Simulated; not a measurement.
# As2Pt2La2, a composed functional: a self-consistent calculation at fixed positions

Program: an electronic-structure code (development build), plane waves with its own PAW datasets. The cell is a known structure type with other elements put in, at an estimated volume, with no exact symmetry. It was generated, and needn't be a real material.

## Input

Lengths are in Å, energies in eV and positions fractional. Keys for the starting density, mixing and convergence are left out.

```yaml
crystal:
  lattice:
    - [0.01173941, 4.27673103, -0.08956697]
    - [4.2803161, 0.01173941, -0.11772148]
    - [2.35619531, 2.30413728, -7.43455709]
  atoms:
    - { symbol: As, position: [0.011969, 0.990736, 0.005098] }
    - { symbol: As, position: [0.793106, 0.248561, 0.504434] }
    - { symbol: Pt, position: [0.150108, 0.183939, 0.674997] }
    - { symbol: Pt, position: [0.94274, 0.43248, 0.153954] }
    - { symbol: La, position: [0.575862, 0.570078, 0.833152] }
    - { symbol: La, position: [0.300603, 0.840088, 0.344843] }
kpoints:
  mp_grid: { grid: [5, 5, 3], shift: [0.0, 0.0, 0.0] }
magnetization:
  spin_polarized: false
scf:
  occupations: { method: fermi_dirac }
  lower_state_search: "off"
hamiltonian:
  pseudopotentials: { kind: paw }
  xc: { exchange: rpw86, correlation: pbe }
basis:
  ecutwfc: 420
```

## Result

- Free energy: -47599.8802 eV per cell, -7933.3134 eV per atom (its zero depends on the PAW datasets)
- Energy extrapolated to zero smearing: -47599.8334 eV per cell
- Valence electrons: 88
- k-points at the start of the run: 38
- Spin: not polarised

Electrons near each atom are the smooth valence density's integral over a sphere (radii in Å: As 1.40, Pt 1.40, La 1.40). The spheres may overlap, only waves up to 11 Å⁻¹ are summed, and the values aren't ionic charges.

| Atom | Electrons |
|---|---|
| As 1 | 14.59 |
| As 2 | 14.48 |
| Pt 3 | 17.24 |
| Pt 4 | 17.23 |
| La 5 | 8.24 |
| La 6 | 8.23 |

Long-wave Fourier components of the smooth valence density, as the integral over the cell of the density times exp(-iG·r), in electrons:

| h k l | d, Å | Re | Im |
|---|---|---|---|
| 0 0 1 | 7.317 | 1.30 | 1.41 |
| 0 1 1 | 4.167 | 6.53 | 20.8 |
| 1 0 1 | 4.150 | 16.8 | -6.86 |
| 1 0 0 | 4.056 | 28.4 | 1.40 |
| 0 1 0 | 4.043 | 2.85 | -21.4 |
| 0 0 2 | 3.659 | 5.96 | -14.0 |
| 0 1 2 | 3.308 | -6.24 | -0.21 |
| 1 0 2 | 3.285 | 6.99 | -7.43 |
| 1 0 -1 | 3.149 | 3.35 | 4.19 |
| 0 1 -1 | 3.130 | -8.02 | 4.93 |
| 1 1 1 | 3.028 | 0.53 | 3.94 |
| 1 -1 0 | 3.017 | 0.19 | 3.36 |
| 1 1 2 | 2.870 | 13.8 | 21.8 |
| 1 -1 -1 | 2.799 | 14.2 | -26.6 |

This state isn't known to be the ground state.
